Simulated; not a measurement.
# Ba2AlF5, r2SCAN: a self-consistent calculation at fixed positions

Program: an electronic-structure code (development build), plane waves with its own PAW datasets. The cell is a slab in vacuum. It was generated, and needn't be a real material.

## Input

Lengths are in Å, energies in eV and positions fractional. Keys for the starting density, mixing and convergence are left out.

```yaml
crystal:
  lattice:
    - [5.936468, 0.0, 0.0]
    - [0.123307, -5.891713, 0.0]
    - [0.0, 0.0, 13.114933]
  atoms:
    - { symbol: Ba, position: [0.520495, 0.007145, 0.214929] }
    - { symbol: Ba, position: [0.974538, 0.524073, 0.205854] }
    - { symbol: Al, position: [0.009261, 0.029222, 0.058182] }
    - { symbol: F, position: [0.013051, 0.025014, 0.185336] }
    - { symbol: F, position: [0.206058, 0.231519, 0.07837] }
    - { symbol: F, position: [0.221286, 0.742188, 0.074873] }
    - { symbol: F, position: [0.791911, 0.757484, 0.060549] }
    - { symbol: F, position: [0.781819, 0.204368, 0.078077] }
kpoints:
  mp_grid: { grid: [3, 3, 1], shift: [0.0, 0.0, 0.0] }
magnetization:
  spin_polarized: false
scf:
  occupations: { method: gaussian, width: 0.1694 }
  lower_state_search: "off"
hamiltonian:
  pseudopotentials: { kind: paw }
  xc: r2scan
basis:
  ecutwfc: 500
```

## Result

- Free energy: -16527.0864 eV per cell, -2065.8858 eV per atom (its zero depends on the PAW datasets)
- Energy extrapolated to zero smearing: -16527.0668 eV per cell
- Valence electrons: 58
- k-points at the start of the run: 5
- Spin: not polarised

Electrons near each atom are the smooth valence density's integral over a sphere (radii in Å: Ba 1.40, Al 1.40, F 0.96). The spheres may overlap, only waves up to 11 Å⁻¹ are summed, and the values aren't ionic charges.

| Atom | Electrons |
|---|---|
| Ba 1 | 7.28 |
| Ba 2 | 7.32 |
| Al 3 | 4.51 |
| F 4 | 6.85 |
| F 5 | 6.81 |
| F 6 | 6.70 |
| F 7 | 6.71 |
| F 8 | 6.82 |

Long-wave Fourier components of the smooth valence density, as its integral over the cell times exp(-iG·r), in electrons:

| h k l | d, Å | Re | Im |
|---|---|---|---|
| 0 0 1 | 13.115 | 34.7 | -37.5 |
| 0 0 2 | 6.558 | 0.02 | -34.7 |
| 1 0 0 | 5.935 | 14.0 | 1.37 |
| 0 1 0 | 5.892 | 10.5 | -0.13 |
| 1 0 1 | 5.407 | 10.5 | -8.52 |
| 1 0 -1 | 5.407 | 8.98 | 9.36 |
| 0 1 1 | 5.374 | 4.91 | -7.32 |
| 0 1 -1 | 5.374 | 6.85 | 7.92 |
| 1 0 2 | 4.400 | -0.03 | -10.9 |
| 1 0 -2 | 4.400 | 0.75 | 10.4 |
| 0 1 2 | 4.383 | -3.67 | -5.45 |
| 0 1 -2 | 4.383 | -1.05 | 8.57 |
| 0 0 3 | 4.372 | -8.22 | -15.3 |
| 1 1 0 | 4.226 | -2.88 | 0.67 |

This state isn't known to be the ground state.
